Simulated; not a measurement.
# CuS, r2SCAN: a self-consistent calculation at fixed positions

Program: an electronic-structure code (development build), plane waves with its own PAW datasets. The cell is a known structure type with other elements put in, at an estimated volume. It was generated, and needn't be a real material.

## Input

Lengths are in Å, energies in eV and positions fractional. Keys for the starting density, mixing and convergence are left out.

```yaml
crystal:
  lattice:
    - [0.0, 2.55391126, 2.55391126]
    - [2.55391126, 0.0, 2.55391126]
    - [2.55391126, 2.55391126, 0.0]
  atoms:
    - { symbol: Cu, position: [0.0, 0.0, 0.0], spin: 1.0 }
    - { symbol: S, position: [0.5, 0.5, 0.5] }
kpoints:
  mp_grid: { grid: [6, 6, 6], shift: [0.0, 0.0, 0.0] }
magnetization:
  spin_polarized: true
scf:
  occupations: { method: fermi_dirac }
hamiltonian:
  pseudopotentials: { kind: paw }
  xc: r2scan
basis:
  ecutwfc: 500
```

## Result

- Free energy: -7537.2000 eV per cell, -3768.6000 eV per atom (its zero depends on the PAW datasets)
- Energy extrapolated to zero smearing: -7537.1682 eV per cell
- Valence electrons: 25
- k-points at the start of the run: 16
- Spin: collinear, with every site's spin moment under 0.01 μB

Electrons near each atom are the smooth valence density's integral over a sphere (radii in Å: Cu 1.40, S 1.32). The spheres may overlap, only waves up to 11 Å⁻¹ are summed, and the values aren't ionic charges.

| Atom | Electrons |
|---|---|
| Cu 1 | 18.20 |
| S 2 | 5.27 |

Long-wave Fourier components of the smooth valence density, as its integral over the cell times exp(-iG·r), in electrons:

| h k l | d, Å | Re | Im |
|---|---|---|---|
| 0 0 1 | 2.949 | 11.9 | 0.00 |
| 0 1 0 | 2.949 | 11.9 | 0.00 |
| 1 0 0 | 2.949 | 11.9 | 0.00 |
| 1 1 1 | 2.949 | 11.9 | 0.00 |
| 0 1 1 | 2.554 | 15.2 | 0.00 |
| 1 0 1 | 2.554 | 15.2 | 0.00 |
| 1 1 0 | 2.554 | 15.2 | 0.00 |
| 0 1 -1 | 1.806 | 10.9 | 0.00 |
| 1 0 -1 | 1.806 | 10.9 | 0.00 |
| 1 1 2 | 1.806 | 10.9 | 0.00 |
| 1 2 1 | 1.806 | 10.9 | 0.00 |
| 1 -1 0 | 1.806 | 10.9 | 0.00 |
| 2 1 1 | 1.806 | 10.9 | 0.00 |
| 0 1 2 | 1.540 | 8.94 | 0.00 |

This state isn't known to be the ground state.
